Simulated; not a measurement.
# Bi2N4Th4, r2SCAN: a self-consistent calculation at fixed positions

Program: an electronic-structure code (development build), plane waves with its own PAW datasets. The cell is strained, with displaced atoms. It was generated, and needn't be a real material.

## Input

Lengths are in Å, energies in eV and positions fractional. Keys for the starting density, mixing and convergence are left out.

```yaml
crystal:
  lattice:
    - [-2.06612, 2.066627, 6.88497]
    - [4.131443, -0.002939, 0.000641]
    - [-0.005878, 8.247227, 0.00401]
  atoms:
    - { symbol: Bi, position: [0.003336, 0.004447, 0.997245] }
    - { symbol: Bi, position: [0.985658, 0.989403, 0.495089] }
    - { symbol: "N", position: [0.495627, 0.731338, 0.890268] }
    - { symbol: "N", position: [0.482228, 0.758254, 0.386595] }
    - { symbol: "N", position: [0.507878, 0.220896, 0.630455] }
    - { symbol: "N", position: [0.512061, 0.262347, 0.127823] }
    - { symbol: Th, position: [0.672851, 0.359671, 0.340253] }
    - { symbol: Th, position: [0.69898, 0.326749, 0.832473] }
    - { symbol: Th, position: [0.335316, 0.664133, 0.179956] }
    - { symbol: Th, position: [0.314443, 0.670687, 0.643377] }
kpoints:
  mp_grid: { grid: [3, 5, 3], shift: [0.0, 0.0, 0.5] }
magnetization:
  spin_polarized: false
scf:
  occupations: { method: cold, width: 0.0606 }
  lower_state_search: "off"
hamiltonian:
  pseudopotentials: { kind: paw }
  xc: r2scan
basis:
  ecutwfc: 500
```

## Result

- Free energy: -79354.7971 eV per cell, -7935.4797 eV per atom (its zero depends on the PAW datasets)
- Energy extrapolated to zero smearing: -79354.7972 eV per cell
- Valence electrons: 98
- k-points at the start of the run: 23
- Spin: not polarised

Electrons near each atom are the smooth valence density's integral over a sphere (radii in Å: Bi 1.40, N 1.02, Th 1.40). The spheres may overlap, only waves up to 11 Å⁻¹ are summed, and the values aren't ionic charges.

| Atom | Electrons |
|---|---|
| Bi 1 | 12.89 |
| Bi 2 | 12.94 |
| N 3 | 4.82 |
| N 4 | 5.14 |
| N 5 | 4.91 |
| N 6 | 4.96 |
| Th 7 | 8.61 |
| Th 8 | 8.51 |
| Th 9 | 8.68 |
| Th 10 | 8.68 |

Long-wave Fourier components of the smooth valence density, as the integral over the cell of the density times exp(-iG·r), in electrons:

| h k l | d, Å | Re | Im |
|---|---|---|---|
| 0 0 1 | 7.898 | -2.12 | -1.14 |
| 1 0 0 | 6.884 | -8.91 | 1.33 |
| 1 0 1 | 6.138 | -0.37 | 2.93 |
| 1 0 -1 | 4.578 | 1.83 | -1.22 |
| 0 1 0 | 3.958 | 8.12 | 0.94 |
| 1 -1 0 | 3.957 | 6.19 | 0.51 |
| 1 0 2 | 3.951 | 6.24 | 1.63 |
| 0 0 2 | 3.949 | 10.8 | 0.98 |
| 1 -1 1 | 3.663 | 1.83 | -1.95 |
| 0 1 1 | 3.659 | 1.00 | -0.59 |
| 2 0 1 | 3.552 | 1.57 | -4.06 |
| 2 0 0 | 3.442 | 21.1 | 2.27 |
| 0 1 -1 | 3.428 | -1.38 | -3.22 |
| 1 -1 -1 | 3.424 | 1.47 | 1.71 |

This state isn't known to be the ground state.
